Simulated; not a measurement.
# F4Ca2, PBE: a self-consistent calculation at fixed positions

Program: an electronic-structure code (development build), plane waves with its own PAW datasets. The cell is a known structure type with other elements put in, then strained and with its atoms displaced. It was generated, and needn't be a real material.

## Input

Lengths are in Å, energies in eV and positions fractional. Keys for the starting density, mixing and convergence are left out.

```yaml
crystal:
  lattice:
    - [5.423214, 0.05922, 0.000328]
    - [0.05922, 5.568406, 0.00182]
    - [0.000221, 0.001226, 3.656965]
  atoms:
    - { symbol: F, position: [0.285486, 0.320985, 0.936176] }
    - { symbol: F, position: [0.244445, 0.786753, 0.554704] }
    - { symbol: F, position: [0.740398, 0.702962, 0.042851] }
    - { symbol: F, position: [0.795478, 0.244681, 0.425495] }
    - { symbol: Ca, position: [0.997957, 0.954824, 0.993316] }
    - { symbol: Ca, position: [0.527712, 0.516846, 0.553766] }
kpoints:
  mp_grid: { grid: [4, 3, 5], shift: [0.0, 0.0, 0.5] }
magnetization:
  spin_polarized: false
scf:
  occupations: { method: fermi_dirac }
  lower_state_search: "off"
hamiltonian:
  pseudopotentials: { kind: paw }
  xc: pbe
basis:
  ecutwfc: 420
```

## Result

- Free energy: -6878.0429 eV per cell, -1146.3405 eV per atom (its zero depends on the PAW datasets)
- Energy extrapolated to zero smearing: -6878.0429 eV per cell
- Valence electrons: 48
- k-points at the start of the run: 31
- Spin: not polarised

Electrons near each atom are the smooth valence density's integral over a sphere (radii in Å: F 0.96, Ca 1.40). The spheres may overlap, only waves up to 11 Å⁻¹ are summed, and the values aren't ionic charges.

| Atom | Electrons |
|---|---|
| F 1 | 6.68 |
| F 2 | 6.72 |
| F 3 | 6.74 |
| F 4 | 6.70 |
| Ca 5 | 8.52 |
| Ca 6 | 8.61 |

Long-wave Fourier components of the smooth valence density, as its integral over the cell times exp(-iG·r), in electrons:

| h k l | d, Å | Re | Im |
|---|---|---|---|
| 0 1 0 | 5.567 | -3.44 | 3.09 |
| 1 0 0 | 5.422 | 0.32 | 1.28 |
| 1 1 0 | 3.927 | 14.3 | -0.96 |
| 1 -1 0 | 3.843 | 13.2 | -1.98 |
| 0 0 1 | 3.657 | 0.65 | 2.50 |
| 0 1 1 | 3.058 | 4.46 | -0.42 |
| 0 1 -1 | 3.056 | 6.95 | 3.26 |
| 1 0 1 | 3.032 | 15.6 | -2.69 |
| 1 0 -1 | 3.032 | 0.29 | 2.66 |
| 0 2 0 | 2.784 | -8.15 | 4.92 |
| 2 0 0 | 2.711 | -9.43 | 2.42 |
| 1 1 1 | 2.677 | -19.1 | 7.21 |
| 1 1 -1 | 2.675 | -15.9 | 5.18 |
| 1 -1 -1 | 2.650 | 18.0 | -4.36 |

This state isn't known to be the ground state.
